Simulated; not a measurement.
# Sb2PrNi2, PBE: a self-consistent calculation at fixed positions

Program: an electronic-structure code (development build), plane waves with its own PAW datasets. The cell is strained, with displaced atoms. It was generated, and needn't be a real material.

## Input

Lengths are in Å, energies in eV and positions fractional. Keys for the starting density, mixing and convergence are left out.

```yaml
crystal:
  lattice:
    - [0.089465, 4.332272, 0.034015]
    - [4.429739, 0.089465, 0.064662]
    - [2.186278, 2.172297, -4.946391]
  atoms:
    - { symbol: Sb, position: [0.384183, 0.379885, 0.249886] }
    - { symbol: Sb, position: [0.650616, 0.61829, 0.717169] }
    - { symbol: Pr, position: [0.994829, 0.01095, 0.010352] }
    - { symbol: Ni, position: [0.774029, 0.2625, 0.492146] }
    - { symbol: Ni, position: [0.238358, 0.754935, 0.500785] }
kpoints:
  mp_grid: { grid: [5, 5, 4], shift: [0.0, 0.5, 0.5] }
magnetization:
  spin_polarized: false
scf:
  occupations: { method: fermi_dirac }
  lower_state_search: "off"
hamiltonian:
  pseudopotentials: { kind: paw }
  xc: pbe
basis:
  ecutwfc: 420
```

## Result

- Free energy: -31584.8324 eV per cell, -6316.9665 eV per atom (its zero depends on the PAW datasets)
- Energy extrapolated to zero smearing: -31584.5935 eV per cell
- Valence electrons: 79
- k-points at the start of the run: 50
- Spin: not polarised

Electrons near each atom are the smooth valence density's integral over a sphere (radii in Å: Sb 1.40, Pr 1.40, Ni 1.38). The spheres may overlap, only waves up to 11 Å⁻¹ are summed, and the values aren't ionic charges.

| Atom | Electrons |
|---|---|
| Sb 1 | 13.46 |
| Sb 2 | 13.50 |
| Pr 3 | 10.42 |
| Ni 4 | 17.93 |
| Ni 5 | 17.90 |

Long-wave Fourier components of the smooth valence density, as the integral over the cell of the density times exp(-iG·r), in electrons:

| h k l | d, Å | Re | Im |
|---|---|---|---|
| 0 0 1 | 4.994 | -25.5 | -1.58 |
| 0 1 0 | 4.090 | -8.89 | -0.61 |
| 0 1 1 | 4.004 | -5.36 | -2.48 |
| 1 0 0 | 3.994 | -3.22 | 1.72 |
| 1 0 1 | 3.951 | -9.32 | -0.12 |
| 1 1 1 | 3.159 | -3.40 | 1.39 |
| 1 -1 0 | 3.034 | -4.11 | -1.92 |
| 1 1 0 | 2.708 | 30.1 | -2.55 |
| 0 1 -1 | 2.698 | 18.2 | -1.31 |
| 1 0 -1 | 2.658 | 13.6 | -2.05 |
| 1 1 2 | 2.633 | 26.8 | -2.32 |
| 0 1 2 | 2.624 | 18.4 | 1.94 |
| 1 0 2 | 2.620 | 18.6 | 0.81 |
| 1 -1 1 | 2.604 | 29.4 | 1.14 |

This state isn't known to be the ground state. Spin polarisation was switched off, and a magnetic state may lie much lower.
